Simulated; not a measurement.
# Be8Si2, r2SCANh: a self-consistent calculation at fixed positions

Program: an electronic-structure code (development build), plane waves with its own PAW datasets. The cell is a known structure type with other elements put in, at an estimated volume. It was generated, and needn't be a real material.

## Input

Lengths are in Å, energies in eV and positions fractional. Keys for the starting density, mixing and convergence are left out.

```yaml
crystal:
  lattice:
    - [3.652271, 0.0, 0.0]
    - [0.0, 3.652271, 0.0]
    - [0.0, 0.0, 7.642775]
  atoms:
    - { symbol: Be, position: [0.0, 0.0, 0.0] }
    - { symbol: Be, position: [0.5, 0.5, 0.0] }
    - { symbol: Be, position: [0.0, 0.5, 0.481] }
    - { symbol: Be, position: [0.5, 0.0, 0.519] }
    - { symbol: Si, position: [0.0, 0.5, 0.169] }
    - { symbol: Si, position: [0.5, 0.0, 0.831] }
    - { symbol: Be, position: [0.0, 0.0, 0.304] }
    - { symbol: Be, position: [0.5, 0.5, 0.304] }
    - { symbol: Be, position: [0.5, 0.5, 0.696] }
    - { symbol: Be, position: [0.0, 0.0, 0.696] }
kpoints:
  mp_grid: { grid: [3, 3, 2], shift: [0, 0, 0] }
magnetization:
  spin_polarized: false
scf:
  occupations: { method: cold, width: 0.0204 }
hamiltonian:
  pseudopotentials: { kind: paw }
  xc: r2scanh
basis:
  ecutwfc: 500
```

## Result

The hybrid ran on the mesh above. Its free energy and density were then corrected to a 5×5×3 mesh, by adding the change that an r2SCAN run showed between the two meshes.

- Free energy: -2020.0479 eV per cell, -202.0048 eV per atom (its zero depends on the PAW datasets)
- Valence electrons: 24
- k-points at the start of the run: 6
- Spin: not polarised

Electrons near each atom are the smooth valence density's integral over a sphere (radii in Å: Be 1.31, Si 1.40). The spheres may overlap, only waves up to 11 Å⁻¹ are summed, and the values aren't ionic charges.

| Atom | Electrons |
|---|---|
| Be 1 | 2.30 |
| Be 2 | 2.30 |
| Be 3 | 2.00 |
| Be 4 | 2.00 |
| Si 5 | 4.15 |
| Si 6 | 4.15 |
| Be 7 | 2.29 |
| Be 8 | 2.29 |
| Be 9 | 2.29 |
| Be 10 | 2.29 |

Long-wave Fourier components of the smooth valence density, as its integral over the cell times exp(-iG·r), in electrons:

| h k l | d, Å | Re | Im |
|---|---|---|---|
| 0 0 1 | 7.643 | 1.07 | 0.00 |
| 0 0 2 | 3.821 | -1.24 | 0.00 |
| 0 1 1 | 3.295 | 0.00 | 2.66 |
| 0 1 -1 | 3.295 | 0.00 | -2.66 |
| 1 0 1 | 3.295 | 0.00 | -2.66 |
| 1 0 -1 | 3.295 | 0.00 | 2.66 |
| 0 1 2 | 2.640 | 0.00 | 1.04 |
| 0 1 -2 | 2.640 | 0.00 | -1.04 |
| 1 0 2 | 2.640 | 0.00 | -1.04 |
| 1 0 -2 | 2.640 | 0.00 | 1.04 |
| 1 1 0 | 2.583 | 0.26 | 0.00 |
| 1 -1 0 | 2.583 | 0.26 | 0.00 |
| 0 0 3 | 2.548 | -0.16 | 0.00 |
| 1 1 1 | 2.447 | 0.29 | 0.00 |

This state isn't known to be the ground state.
